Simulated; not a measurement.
# Si2La2, PBEsol: a self-consistent calculation at fixed positions

Program: an electronic-structure code (development build), plane waves with its own PAW datasets. The cell is a known structure type with other elements put in, at an estimated volume. It was generated, and needn't be a real material.

## Input

Lengths are in Å, energies in eV and positions fractional. Keys for the starting density, mixing and convergence are left out.

```yaml
crystal:
  lattice:
    - [4.478261, 0.0, 0.0]
    - [2.23913, -5.554284, 0.0]
    - [0.0, 0.0, -4.06787]
  atoms:
    - { symbol: Si, position: [0.0745, 0.851, 0.75] }
    - { symbol: Si, position: [0.9255, 0.149, 0.25] }
    - { symbol: La, position: [0.359, 0.282, 0.75] }
    - { symbol: La, position: [0.641, 0.718, 0.25] }
kpoints:
  mp_grid: { grid: [4, 3, 5], shift: [0.0, 0.5, 0.0] }
magnetization:
  spin_polarized: false
scf:
  occupations: { method: cold, width: 0.0627 }
  lower_state_search: "off"
hamiltonian:
  pseudopotentials: { kind: paw }
  xc: pbesol
basis:
  ecutwfc: 420
```

## Result

- Free energy: -13568.5463 eV per cell, -3392.1366 eV per atom (its zero depends on the PAW datasets)
- Energy extrapolated to zero smearing: -13568.5458 eV per cell
- Valence electrons: 30
- k-points at the start of the run: 21
- Spin: not polarised

Electrons near each atom are the smooth valence density's integral over a sphere (radii in Å: Si 1.40, La 1.40). The spheres may overlap, only waves up to 11 Å⁻¹ are summed, and the values aren't ionic charges.

| Atom | Electrons |
|---|---|
| Si 1 | 3.28 |
| Si 2 | 3.28 |
| La 3 | 8.26 |
| La 4 | 8.26 |

Long-wave Fourier components of the smooth valence density, as its integral over the cell times exp(-iG·r), in electrons:

| h k l | d, Å | Re | Im |
|---|---|---|---|
| 0 1 0 | 5.554 | 0.21 | 0.00 |
| 1 0 0 | 4.154 | -4.14 | 0.00 |
| 1 1 0 | 4.154 | -4.15 | 0.00 |
| 0 1 1 | 3.282 | 6.73 | 0.00 |
| 0 1 -1 | 3.282 | -6.73 | 0.00 |
| 1 0 1 | 2.906 | 6.68 | 0.00 |
| 1 0 -1 | 2.906 | -6.68 | 0.00 |
| 1 1 1 | 2.906 | -6.68 | 0.00 |
| 1 1 -1 | 2.906 | 6.68 | 0.00 |
| 1 2 0 | 2.854 | 6.63 | 0.00 |
| 1 -1 0 | 2.854 | 6.63 | 0.00 |
| 0 2 0 | 2.777 | -7.02 | 0.00 |
| 1 2 1 | 2.336 | -2.75 | 0.00 |
| 1 2 -1 | 2.336 | 2.75 | 0.00 |

This state isn't known to be the ground state.
